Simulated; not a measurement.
# Li3SnSi2Ba2, PBE: a self-consistent calculation at fixed positions

Program: an electronic-structure code (development build), plane waves with its own PAW datasets. The cell is a crystal's, with a point defect. It was generated, and needn't be a real material.

## Input

Lengths are in Å, energies in eV and positions fractional. Keys for the starting density, mixing and convergence are left out.

```yaml
crystal:
  lattice:
    - [4.893575, 0.049277, 0.048478]
    - [0.070172, 6.80327, -0.087042]
    - [0.063922, -0.080595, 6.37455]
  atoms:
    - { symbol: Li, position: [0.998927, 0.236777, 0.599049] }
    - { symbol: Li, position: [0.071376, 0.763007, 0.606702] }
    - { symbol: Li, position: [0.504263, 0.263434, 0.43461] }
    - { symbol: Sn, position: [0.497492, 0.74038, 0.366599] }
    - { symbol: Si, position: [0.987316, 0.51526, 0.316257] }
    - { symbol: Si, position: [0.542334, 0.942979, 0.698233] }
    - { symbol: Ba, position: [0.994113, 0.981175, 0.093608] }
    - { symbol: Ba, position: [0.455623, 0.503111, 0.861534] }
kpoints:
  mp_grid: { grid: [4, 3, 3], shift: [0.0, 0.5, 0.5] }
magnetization:
  spin_polarized: false
scf:
  occupations: { method: fermi_dirac }
  lower_state_search: "off"
hamiltonian:
  pseudopotentials: { kind: paw }
  xc: pbe
basis:
  ecutwfc: 420
```

## Result

- Free energy: -19810.4612 eV per cell, -2476.3076 eV per atom (its zero depends on the PAW datasets)
- Energy extrapolated to zero smearing: -19810.4032 eV per cell
- Valence electrons: 51
- k-points at the start of the run: 19
- Spin: not polarised

Electrons near each atom are the smooth valence density's integral over a sphere (radii in Å: Li 1.40, Sn 1.40, Si 1.40, Ba 1.40). The spheres may overlap, only waves up to 11 Å⁻¹ are summed, and the values aren't ionic charges.

| Atom | Electrons |
|---|---|
| Li 1 | 2.60 |
| Li 2 | 2.87 |
| Li 3 | 2.57 |
| Sn 4 | 12.38 |
| Si 5 | 3.03 |
| Si 6 | 3.17 |
| Ba 7 | 7.38 |
| Ba 8 | 7.39 |

Long-wave Fourier components of the smooth valence density, as its integral over the cell times exp(-iG·r), in electrons:

| h k l | d, Å | Re | Im |
|---|---|---|---|
| 0 1 0 | 6.801 | -0.76 | 12.4 |
| 0 0 1 | 6.372 | -5.76 | -5.28 |
| 1 0 0 | 4.892 | -8.73 | -1.72 |
| 0 1 -1 | 4.711 | -5.10 | -2.03 |
| 0 1 1 | 4.591 | 8.43 | -7.30 |
| 1 1 0 | 4.011 | 8.30 | -6.31 |
| 1 -1 0 | 3.933 | 6.24 | 9.94 |
| 1 0 1 | 3.919 | 7.46 | 0.31 |
| 1 0 -1 | 3.843 | 4.87 | -0.81 |
| 0 2 0 | 3.400 | -3.88 | 0.88 |
| 1 1 1 | 3.397 | -0.70 | 6.54 |
| 1 -1 1 | 3.394 | 10.9 | -3.70 |
| 1 1 -1 | 3.392 | 11.7 | 4.76 |
| 1 -1 -1 | 3.301 | 2.97 | -4.11 |

This state isn't known to be the ground state.
